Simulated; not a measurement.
# O8Sm2In2, BLYP: a self-consistent calculation at fixed positions

Program: an electronic-structure code (development build), plane waves with its own PAW datasets. The cell is a known structure type with other elements put in, at an estimated volume. It was generated, and needn't be a real material.

## Input

Lengths are in Å, energies in eV and positions fractional. Keys for the starting density, mixing and convergence are left out.

```yaml
crystal:
  lattice:
    - [-3.563458, 3.563458, 3.125427]
    - [3.563458, -3.563458, 3.125427]
    - [3.563458, 3.563458, -3.125427]
  atoms:
    - { symbol: O, position: [0.7228, 0.7836, 0.9392] }
    - { symbol: O, position: [0.7836, 0.3444, 0.0608] }
    - { symbol: O, position: [0.3444, 0.7836, 0.5608] }
    - { symbol: O, position: [0.7836, 0.7228, 0.4392] }
    - { symbol: O, position: [0.2772, 0.2164, 0.0608] }
    - { symbol: O, position: [0.2164, 0.2772, 0.5608] }
    - { symbol: O, position: [0.6556, 0.2164, 0.4392] }
    - { symbol: O, position: [0.2164, 0.6556, 0.9392] }
    - { symbol: Sm, position: [0.875, 0.125, 0.75] }
    - { symbol: Sm, position: [0.125, 0.875, 0.25] }
    - { symbol: In, position: [0.625, 0.375, 0.25] }
    - { symbol: In, position: [0.375, 0.625, 0.75] }
kpoints:
  mp_grid: { grid: [4, 4, 4], shift: [0.5, 0.5, 0.5] }
magnetization:
  spin_polarized: false
scf:
  occupations: { method: fermi_dirac }
  lower_state_search: "off"
hamiltonian:
  pseudopotentials: { kind: paw }
  xc: blyp
basis:
  ecutwfc: 420
```

## Result

- Free energy: -32287.9308 eV per cell, -2690.6609 eV per atom (its zero depends on the PAW datasets)
- Energy extrapolated to zero smearing: -32287.4887 eV per cell
- Valence electrons: 106
- k-points at the start of the run: 11
- Spin: not polarised

Electrons near each atom are the smooth valence density's integral over a sphere (radii in Å: O 0.95, Sm 1.40, In 1.40). The spheres may overlap, only waves up to 11 Å⁻¹ are summed, and the values aren't ionic charges.

| Atom | Electrons |
|---|---|
| O 1 | 5.86 |
| O 2 | 5.86 |
| O 3 | 5.86 |
| O 4 | 5.86 |
| O 5 | 5.86 |
| O 6 | 5.86 |
| O 7 | 5.86 |
| O 8 | 5.86 |
| Sm 9 | 13.67 |
| Sm 10 | 13.67 |
| In 11 | 15.01 |
| In 12 | 15.01 |

Long-wave Fourier components of the smooth valence density, as its integral over the cell times exp(-iG·r), in electrons:

| h k l | d, Å | Re | Im |
|---|---|---|---|
| 0 1 0 | 4.699 | -0.60 | 0.00 |
| 0 1 -1 | 4.699 | 0.60 | 0.00 |
| 1 0 0 | 4.699 | -0.60 | 0.00 |
| 1 0 -1 | 4.699 | -0.60 | 0.00 |
| 1 -1 1 | 3.563 | -42.2 | 0.00 |
| 1 -1 -1 | 3.563 | 42.2 | 0.00 |
| 2 -1 -1 | 2.839 | -7.63 | 0.00 |
| 0 1 1 | 2.839 | -7.63 | 0.00 |
| 0 1 -2 | 2.839 | 7.63 | 0.00 |
| 1 0 1 | 2.839 | 7.63 | 0.00 |
| 1 0 -2 | 2.839 | 7.63 | 0.00 |
| 1 -2 0 | 2.839 | 7.63 | 0.00 |
| 1 -2 1 | 2.839 | 7.63 | 0.00 |
| 2 -1 0 | 2.839 | 7.63 | 0.00 |

This state isn't known to be the ground state.
